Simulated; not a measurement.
# PbNiF6, a composed functional: a self-consistent calculation at fixed positions

Program: an electronic-structure code (development build), plane waves with its own PAW datasets. The cell is a slab in vacuum. It was generated, and needn't be a real material.

## Input

Lengths are in Å, energies in eV and positions fractional. Keys for the starting density, mixing and convergence are left out.

```yaml
crystal:
  lattice:
    - [5.399923, 0.0, 0.0]
    - [2.868906, -4.648988, 0.0]
    - [0.0, 0.0, 20.62949052]
  atoms:
    - { symbol: Pb, position: [0.453932, 0.439427, 0.4120315] }
    - { symbol: Ni, position: [0.78722, 0.772974, 0.5318622] }
    - { symbol: F, position: [0.484797, 0.115047, 0.47478887] }
    - { symbol: F, position: [0.092842, 0.768998, 0.47642573] }
    - { symbol: F, position: [0.758887, 0.481928, 0.47686] }
    - { symbol: F, position: [0.094007, 0.471868, 0.58738176] }
    - { symbol: F, position: [0.472922, 0.788613, 0.5879685] }
    - { symbol: F, position: [0.811776, 0.062561, 0.58449692] }
kpoints:
  mp_grid: { grid: [4, 4, 1], shift: [0.0, 0.5, 0.0] }
magnetization:
  spin_polarized: false
scf:
  occupations: { method: fermi_dirac }
  lower_state_search: "off"
hamiltonian:
  pseudopotentials: { kind: paw }
  xc: { exchange: { rpw86: 0.78, b88: 0.22 }, correlation: pbe }
efield:
  axis: 3
  dipole_correction: true
basis:
  ecutwfc: 420
```

## Result

- Free energy: -22722.9860 eV per cell, -2840.3732 eV per atom (its zero depends on the PAW datasets)
- Energy extrapolated to zero smearing: -22722.9031 eV per cell
- Valence electrons: 74
- k-points at the start of the run: 8
- Spin: not polarised

Electrons near each atom are the smooth valence density's integral over a sphere (radii in Å: Pb 1.40, Ni 1.38, F 0.96). The spheres may overlap, only waves up to 11 Å⁻¹ are summed, and the values aren't ionic charges.

| Atom | Electrons |
|---|---|
| Pb 1 | 11.86 |
| Ni 2 | 17.44 |
| F 3 | 6.66 |
| F 4 | 6.64 |
| F 5 | 6.65 |
| F 6 | 6.46 |
| F 7 | 6.45 |
| F 8 | 6.46 |

Long-wave Fourier components of the smooth valence density, as its integral over the cell times exp(-iG·r), in electrons:

| h k l | d, Å | Re | Im |
|---|---|---|---|
| 0 0 1 | 20.630 | -67.7 | 4.27 |
| 0 0 2 | 10.315 | 51.1 | -7.51 |
| 0 0 3 | 6.877 | -29.6 | 8.78 |
| 0 0 4 | 5.157 | 9.60 | -7.53 |
| 1 1 0 | 4.743 | -8.71 | 15.1 |
| 0 1 0 | 4.649 | -6.94 | 15.4 |
| 1 1 1 | 4.622 | 11.6 | -21.7 |
| 1 1 -1 | 4.622 | 7.00 | -5.87 |
| 1 0 0 | 4.595 | -5.44 | 15.5 |
| 0 1 1 | 4.535 | -0.65 | -9.21 |
| 0 1 -1 | 4.535 | 11.8 | -21.1 |
| 1 0 1 | 4.485 | -0.60 | -8.76 |
| 1 0 -1 | 4.485 | 8.81 | -22.0 |
| 1 1 2 | 4.309 | -14.3 | 24.0 |

This state isn't known to be the ground state.
